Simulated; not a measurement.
# GeLiSi, PBE: a self-consistent calculation at fixed positions

Program: an electronic-structure code (development build), plane waves with its own PAW datasets. The cell is a known structure type with other elements put in, then strained and with its atoms displaced. It was generated, and needn't be a real material.

## Input

Lengths are in Å, energies in eV and positions fractional. Keys for the starting density, mixing and convergence are left out.

```yaml
crystal:
  lattice:
    - [-0.051182, 2.915055, 3.010974]
    - [2.994655, 5.3e-05, 2.959739]
    - [3.053364, 2.92253, -0.058656]
  atoms:
    - { symbol: Ge, position: [0.495573, 0.493468, 0.500883] }
    - { symbol: Li, position: [0.995011, 0.996039, 0.004682] }
    - { symbol: Si, position: [0.247385, 0.245036, 0.258959] }
kpoints:
  mp_grid: { grid: [5, 5, 5], shift: [0.0, 0.0, 0.5] }
magnetization:
  spin_polarized: false
scf:
  occupations: { method: fermi_dirac }
  lower_state_search: "off"
hamiltonian:
  pseudopotentials: { kind: paw }
  xc: pbe
basis:
  ecutwfc: 420
```

## Result

- Free energy: -5135.2314 eV per cell, -1711.7438 eV per atom (its zero depends on the PAW datasets)
- Energy extrapolated to zero smearing: -5135.1980 eV per cell
- Valence electrons: 21
- k-points at the start of the run: 63
- Spin: not polarised

Electrons near each atom are the smooth valence density's integral over a sphere (radii in Å: Ge 1.40, Li 1.40, Si 1.40). The spheres may overlap, only waves up to 11 Å⁻¹ are summed, and the values aren't ionic charges.

| Atom | Electrons |
|---|---|
| Ge 1 | 12.92 |
| Li 2 | 2.85 |
| Si 3 | 3.37 |

Long-wave Fourier components of the smooth valence density, as its integral over the cell times exp(-iG·r), in electrons:

| h k l | d, Å | Re | Im |
|---|---|---|---|
| 0 0 1 | 3.502 | -8.58 | -1.58 |
| 1 0 0 | 3.490 | -8.40 | -1.75 |
| 0 1 0 | 3.415 | -8.31 | -1.85 |
| 1 1 1 | 3.415 | -8.32 | 0.87 |
| 0 1 1 | 3.048 | 10.5 | 0.38 |
| 1 1 0 | 3.013 | 10.4 | 0.71 |
| 1 0 1 | 2.919 | 10.3 | 0.24 |
| 1 0 -1 | 2.183 | 9.55 | 0.38 |
| 1 1 2 | 2.111 | 9.18 | 0.42 |
| 1 -1 0 | 2.106 | 9.20 | -0.09 |
| 1 2 1 | 2.105 | 9.18 | 0.87 |
| 0 1 -1 | 2.099 | 9.13 | 0.45 |
| 2 1 1 | 2.094 | 9.11 | 0.77 |
| 0 1 2 | 1.849 | -5.39 | -0.39 |

This state isn't known to be the ground state.
